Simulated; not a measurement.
# Co2Cu4Si6, revPBE: a self-consistent calculation at fixed positions

Program: an electronic-structure code (development build), plane waves with its own PAW datasets. The cell is a known structure type with other elements put in, at an estimated volume. It was generated, and needn't be a real material.

## Input

Lengths are in Å, energies in eV and positions fractional. Keys for the starting density, mixing and convergence are left out.

```yaml
crystal:
  lattice:
    - [10.535239, 0.0, 0.0]
    - [0.0, 4.456747, 0.0]
    - [0.0, 0.0, 3.580985]
  atoms:
    - { symbol: Co, position: [0.25, 0.25, 0.3432] }
    - { symbol: Co, position: [0.75, 0.75, 0.6568] }
    - { symbol: Cu, position: [0.0843, 0.75, 0.8067] }
    - { symbol: Cu, position: [0.4157, 0.75, 0.8067] }
    - { symbol: Cu, position: [0.5843, 0.25, 0.1933] }
    - { symbol: Cu, position: [0.9157, 0.25, 0.1933] }
    - { symbol: Si, position: [0.25, 0.75, 0.437] }
    - { symbol: Si, position: [0.75, 0.25, 0.563] }
    - { symbol: Si, position: [0.09, 0.25, 0.866] }
    - { symbol: Si, position: [0.41, 0.25, 0.866] }
    - { symbol: Si, position: [0.59, 0.75, 0.134] }
    - { symbol: Si, position: [0.91, 0.75, 0.134] }
kpoints:
  mp_grid: { grid: [2, 4, 5], shift: [0.0, 0.0, 0.5] }
magnetization:
  spin_polarized: false
scf:
  occupations: { method: fermi_dirac, width: 0.115 }
  lower_state_search: "off"
hamiltonian:
  pseudopotentials: { kind: paw }
  xc: revpbe
basis:
  ecutwfc: 420
```

## Result

- Free energy: -40596.9321 eV per cell, -3383.0777 eV per atom (its zero depends on the PAW datasets)
- Energy extrapolated to zero smearing: -40596.7927 eV per cell
- Valence electrons: 134
- k-points at the start of the run: 18
- Spin: not polarised

Electrons near each atom are the smooth valence density's integral over a sphere (radii in Å: Co 1.39, Cu 1.40, Si 1.40). The spheres may overlap, only waves up to 11 Å⁻¹ are summed, and the values aren't ionic charges.

| Atom | Electrons |
|---|---|
| Co 1 | 17.00 |
| Co 2 | 17.00 |
| Cu 3 | 19.10 |
| Cu 4 | 19.10 |
| Cu 5 | 19.10 |
| Cu 6 | 19.10 |
| Si 7 | 3.66 |
| Si 8 | 3.66 |
| Si 9 | 3.62 |
| Si 10 | 3.62 |
| Si 11 | 3.62 |
| Si 12 | 3.62 |

Long-wave Fourier components of the smooth valence density, as its integral over the cell times exp(-iG·r), in electrons:

| h k l | d, Å | Re | Im |
|---|---|---|---|
| 2 0 0 | 5.268 | 2.34 | 0.00 |
| 1 1 0 | 4.105 | 3.87 | 0.00 |
| 1 -1 0 | 4.105 | -3.87 | 0.00 |
| 0 0 1 | 3.581 | 8.05 | 0.00 |
| 1 0 1 | 3.390 | 7.80 | 0.00 |
| 1 0 -1 | 3.390 | -7.80 | 0.00 |
| 2 0 1 | 2.962 | 26.8 | 0.00 |
| 2 0 -1 | 2.962 | 26.8 | 0.00 |
| 0 1 1 | 2.792 | -69.9 | 0.00 |
| 0 1 -1 | 2.792 | 69.9 | 0.00 |
| 3 1 0 | 2.758 | 75.2 | 0.00 |
| 3 -1 0 | 2.758 | -75.2 | 0.00 |
| 1 1 1 | 2.698 | 20.4 | 0.00 |
| 1 1 -1 | 2.698 | 20.4 | 0.00 |

This state isn't known to be the ground state.
